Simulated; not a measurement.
# Ga4Ni2Y2, r2SCAN: a self-consistent calculation at fixed positions

Program: an electronic-structure code (development build), plane waves with its own PAW datasets. The cell is disordered. It was generated, and needn't be a real material.

## Input

Lengths are in Å, energies in eV and positions fractional. Keys for the starting density, mixing and convergence are left out.

```yaml
crystal:
  lattice:
    - [4.492583, 0.211308, 0.093297]
    - [-0.609672, 5.832045, 0.314818]
    - [-0.269239, -0.232054, 5.677154]
  atoms:
    - { symbol: Ga, position: [0.279451, 0.048311, 0.279327] }
    - { symbol: Ga, position: [0.27696, 0.793361, 0.839019] }
    - { symbol: Ga, position: [0.149307, 0.246828, 0.932166] }
    - { symbol: Ga, position: [0.096256, 0.69481, 0.444912] }
    - { symbol: Ni, position: [0.661613, 0.077718, 0.011911] }
    - { symbol: Ni, position: [0.437871, 0.454623, 0.646436] }
    - { symbol: "Y", position: [0.600701, 0.53102, 0.170201] }
    - { symbol: "Y", position: [0.799175, 0.095653, 0.542017] }
kpoints:
  mp_grid: { grid: [4, 3, 3], shift: [0.0, 0.0, 0.0] }
magnetization:
  spin_polarized: false
scf:
  occupations: { method: cold, width: 0.2318 }
  lower_state_search: "off"
hamiltonian:
  pseudopotentials: { kind: paw }
  xc: r2scan
basis:
  ecutwfc: 500
```

## Result

- Free energy: -34572.1274 eV per cell, -4321.5159 eV per atom (its zero depends on the PAW datasets)
- Energy extrapolated to zero smearing: -34572.1300 eV per cell
- Valence electrons: 110
- k-points at the start of the run: 19
- Spin: not polarised

Electrons near each atom are the smooth valence density's integral over a sphere (radii in Å: Ga 1.40, Ni 1.38, Y 1.40). The spheres may overlap, only waves up to 11 Å⁻¹ are summed, and the values aren't ionic charges.

| Atom | Electrons |
|---|---|
| Ga 1 | 12.43 |
| Ga 2 | 12.12 |
| Ga 3 | 12.34 |
| Ga 4 | 12.32 |
| Ni 5 | 17.76 |
| Ni 6 | 17.64 |
| Y 7 | 8.89 |
| Y 8 | 8.99 |

Long-wave Fourier components of the smooth valence density, as its integral over the cell times exp(-iG·r), in electrons:

| h k l | d, Å | Re | Im |
|---|---|---|---|
| 0 1 0 | 5.862 | 7.87 | -8.71 |
| 0 0 1 | 5.685 | 5.92 | 5.94 |
| 1 0 0 | 4.490 | -15.2 | -17.3 |
| 0 1 1 | 4.115 | 18.0 | -24.5 |
| 0 1 -1 | 4.048 | 15.6 | -1.63 |
| 1 -1 0 | 3.664 | -2.79 | 1.39 |
| 1 0 -1 | 3.572 | -13.9 | 11.8 |
| 1 0 1 | 3.477 | 0.43 | 1.25 |
| 1 1 0 | 3.473 | 18.3 | 13.7 |
| 1 -1 -1 | 3.127 | 8.73 | 7.25 |
| 1 -1 1 | 3.035 | -23.7 | 15.2 |
| 1 1 -1 | 2.979 | -3.99 | -24.3 |
| 1 1 1 | 2.948 | -22.2 | 3.56 |
| 0 2 0 | 2.931 | 9.25 | -17.2 |

This state isn't known to be the ground state.
